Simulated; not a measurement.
# Sn2Li2, r2SCAN: a self-consistent calculation at fixed positions

Program: an electronic-structure code (development build), plane waves with its own PAW datasets. The cell is a known structure type with other elements put in, at an estimated volume. It was generated, and needn't be a real material.

## Input

Lengths are in Å, energies in eV and positions fractional. Keys for the starting density, mixing and convergence are left out.

```yaml
crystal:
  lattice:
    - [0.0, 3.349849, 3.349849]
    - [3.349849, 0.0, 3.349849]
    - [3.349849, 3.349849, 0.0]
  atoms:
    - { symbol: Sn, position: [0.0, 0.0, 0.0] }
    - { symbol: Sn, position: [0.25, 0.25, 0.25] }
    - { symbol: Li, position: [0.5, 0.5, 0.5] }
    - { symbol: Li, position: [0.75, 0.75, 0.75] }
kpoints:
  mp_grid: { grid: [5, 5, 5], shift: [0.0, 0.0, 0.0] }
magnetization:
  spin_polarized: false
scf:
  occupations: { method: tetrahedron }
  lower_state_search: "off"
hamiltonian:
  pseudopotentials: { kind: paw }
  xc: r2scan
basis:
  ecutwfc: 500
```

## Result

- Free energy: -12487.7604 eV per cell, -3121.9401 eV per atom (its zero depends on the PAW datasets)
- Valence electrons: 34
- k-points at the start of the run: 10
- Spin: not polarised

Electrons near each atom are the smooth valence density's integral over a sphere (radii in Å: Sn 1.40, Li 1.40). The spheres may overlap, only waves up to 11 Å⁻¹ are summed, and the values aren't ionic charges.

| Atom | Electrons |
|---|---|
| Sn 1 | 12.37 |
| Sn 2 | 12.37 |
| Li 3 | 2.68 |
| Li 4 | 2.68 |

Long-wave Fourier components of the smooth valence density, as the integral over the cell of the density times exp(-iG·r), in electrons:

| h k l | d, Å | Re | Im |
|---|---|---|---|
| 0 0 1 | 3.868 | 7.75 | -7.75 |
| 0 1 0 | 3.868 | 7.75 | -7.75 |
| 1 0 0 | 3.868 | 7.75 | -7.75 |
| 1 1 1 | 3.868 | 7.75 | 7.75 |
| 0 1 -1 | 2.369 | 16.0 | 0.00 |
| 1 0 -1 | 2.369 | 16.0 | 0.00 |
| 1 1 2 | 2.369 | 16.0 | 0.00 |
| 1 2 1 | 2.369 | 16.0 | 0.00 |
| 1 -1 0 | 2.369 | 16.0 | 0.00 |
| 2 1 1 | 2.369 | 16.0 | 0.00 |
| 1 1 -1 | 2.020 | 3.76 | -3.76 |
| 1 2 0 | 2.020 | 3.76 | 3.76 |
| 1 2 2 | 2.020 | 3.76 | -3.76 |
| 2 1 0 | 2.020 | 3.76 | 3.76 |

This state isn't known to be the ground state.
